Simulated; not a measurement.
# Pb3Y, r2SCAN: a self-consistent calculation at fixed positions

Program: an electronic-structure code (development build), plane waves with its own PAW datasets. The cell is a slab in vacuum. It was generated, and needn't be a real material.

## Input

Lengths are in Å, energies in eV and positions fractional. Keys for the starting density, mixing and convergence are left out.

```yaml
crystal:
  lattice:
    - [4.650984, 0.0, 0.0]
    - [-0.059608, 4.752316, 0.0]
    - [0.0, 0.0, 20.00848422]
  atoms:
    - { symbol: Pb, position: [0.597049, 0.055763, 0.57518021] }
    - { symbol: Pb, position: [0.562984, 0.547692, 0.42481979] }
    - { symbol: Pb, position: [0.008491, 0.41435, 0.5503809] }
    - { symbol: "Y", position: [0.971993, 0.963134, 0.45721406] }
kpoints:
  mp_grid: { grid: [4, 4, 1], shift: [0.0, 0.5, 0.0] }
magnetization:
  spin_polarized: false
scf:
  occupations: { method: fermi_dirac }
  lower_state_search: "off"
hamiltonian:
  pseudopotentials: { kind: paw }
  xc: r2scan
efield:
  axis: 3
  dipole_correction: true
basis:
  ecutwfc: 500
```

## Result

- Free energy: -39620.2326 eV per cell, -9905.0581 eV per atom (its zero depends on the PAW datasets)
- Energy extrapolated to zero smearing: -39620.1742 eV per cell
- Valence electrons: 53
- k-points at the start of the run: 8
- Spin: not polarised

Electrons near each atom are the smooth valence density's integral over a sphere (radii in Å: Pb 1.40, Y 1.40). The spheres may overlap, only waves up to 11 Å⁻¹ are summed, and the values aren't ionic charges.

| Atom | Electrons |
|---|---|
| Pb 1 | 12.12 |
| Pb 2 | 12.08 |
| Pb 3 | 12.23 |
| Y 4 | 8.93 |

Long-wave Fourier components of the smooth valence density, as its integral over the cell times exp(-iG·r), in electrons:

| h k l | d, Å | Re | Im |
|---|---|---|---|
| 0 0 1 | 20.009 | -48.0 | 1.44 |
| 0 0 2 | 10.004 | 34.6 | -2.60 |
| 0 0 3 | 6.670 | -17.1 | 3.24 |
| 0 0 4 | 5.002 | 0.38 | -3.27 |
| 0 1 0 | 4.752 | -1.87 | -4.16 |
| 1 0 0 | 4.651 | -0.41 | 10.8 |
| 0 1 1 | 4.624 | 6.74 | 8.13 |
| 0 1 -1 | 4.624 | -3.49 | -0.47 |
| 1 0 1 | 4.530 | -1.13 | -7.76 |
| 1 0 -1 | 4.530 | -0.49 | -11.4 |
| 0 1 2 | 4.293 | -9.99 | -9.71 |
| 0 1 -2 | 4.293 | 8.03 | 3.83 |
| 1 0 2 | 4.217 | 4.40 | 3.04 |
| 1 0 -2 | 4.217 | 3.44 | 9.52 |

This state isn't known to be the ground state.
